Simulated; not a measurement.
# Re2Pb2Bi2O8, r2SCAN: a self-consistent calculation at fixed positions

Program: an electronic-structure code (development build), plane waves with its own PAW datasets. The cell is a known structure type with other elements put in, at an estimated volume. It was generated, and needn't be a real material.

## Input

Lengths are in Å, energies in eV and positions fractional. Keys for the starting density, mixing and convergence are left out.

```yaml
crystal:
  lattice:
    - [5.861235, 0.0, 0.0]
    - [0.0, 9.740072, 0.0]
    - [0.0, 0.0, 4.608086]
  atoms:
    - { symbol: Re, position: [0.0, 0.13176, 0.24821] }
    - { symbol: Re, position: [0.5, 0.86824, 0.74821] }
    - { symbol: Pb, position: [0.5, 0.32266, 0.7156] }
    - { symbol: Pb, position: [0.0, 0.67734, 0.2156] }
    - { symbol: Bi, position: [0.5, 0.5359, 0.1625] }
    - { symbol: Bi, position: [0.0, 0.4641, 0.6625] }
    - { symbol: O, position: [0.0, 0.9567, 0.143] }
    - { symbol: O, position: [0.5, 0.0433, 0.643] }
    - { symbol: O, position: [0.2526, 0.2225, 0.139] }
    - { symbol: O, position: [0.2474, 0.7775, 0.639] }
    - { symbol: O, position: [0.7474, 0.2225, 0.139] }
    - { symbol: O, position: [0.7526, 0.7775, 0.639] }
    - { symbol: O, position: [0.0, 0.133, 0.622] }
    - { symbol: O, position: [0.5, 0.867, 0.122] }
kpoints:
  mp_grid: { grid: [3, 2, 4], shift: [0.0, 0.0, 0.5] }
magnetization:
  spin_polarized: false
scf:
  occupations: { method: gaussian, width: 0.0144 }
  lower_state_search: "off"
hamiltonian:
  pseudopotentials: { kind: paw }
  xc: r2scan
basis:
  ecutwfc: 500
```

## Result

- Free energy: -74969.1479 eV per cell, -5354.9391 eV per atom (its zero depends on the PAW datasets)
- Energy extrapolated to zero smearing: -74969.1470 eV per cell
- Valence electrons: 136
- k-points at the start of the run: 8
- Spin: not polarised

Electrons near each atom are the smooth valence density's integral over a sphere (radii in Å: Re 1.40, Pb 1.40, Bi 1.40, O 0.95). The spheres may overlap, only waves up to 11 Å⁻¹ are summed, and the values aren't ionic charges.

| Atom | Electrons |
|---|---|
| Re 1 | 15.17 |
| Re 2 | 15.17 |
| Pb 3 | 11.88 |
| Pb 4 | 11.88 |
| Bi 5 | 12.80 |
| Bi 6 | 12.80 |
| O 7 | 5.69 |
| O 8 | 5.69 |
| O 9 | 5.70 |
| O 10 | 5.70 |
| O 11 | 5.70 |
| O 12 | 5.70 |
| O 13 | 5.75 |
| O 14 | 5.75 |

Long-wave Fourier components of the smooth valence density, as its integral over the cell times exp(-iG·r), in electrons:

| h k l | d, Å | Re | Im |
|---|---|---|---|
| 0 1 0 | 9.740 | 3.43 | 0.00 |
| 1 1 0 | 5.022 | 0.00 | -7.50 |
| 1 -1 0 | 5.022 | 0.00 | 7.50 |
| 0 2 0 | 4.870 | -6.44 | 0.00 |
| 0 1 1 | 4.165 | -2.50 | 0.13 |
| 0 1 -1 | 4.165 | 2.50 | 0.13 |
| 1 2 0 | 3.746 | 0.00 | -29.6 |
| 1 -2 0 | 3.746 | 0.00 | 29.6 |
| 1 0 1 | 3.623 | -6.98 | -20.5 |
| 1 0 -1 | 3.623 | -6.98 | 20.5 |
| 1 1 1 | 3.395 | 8.63 | -22.3 |
| 1 1 -1 | 3.395 | 8.63 | 22.3 |
| 1 -1 1 | 3.395 | 8.63 | -22.3 |
| 1 -1 -1 | 3.395 | 8.63 | 22.3 |

This state isn't known to be the ground state.
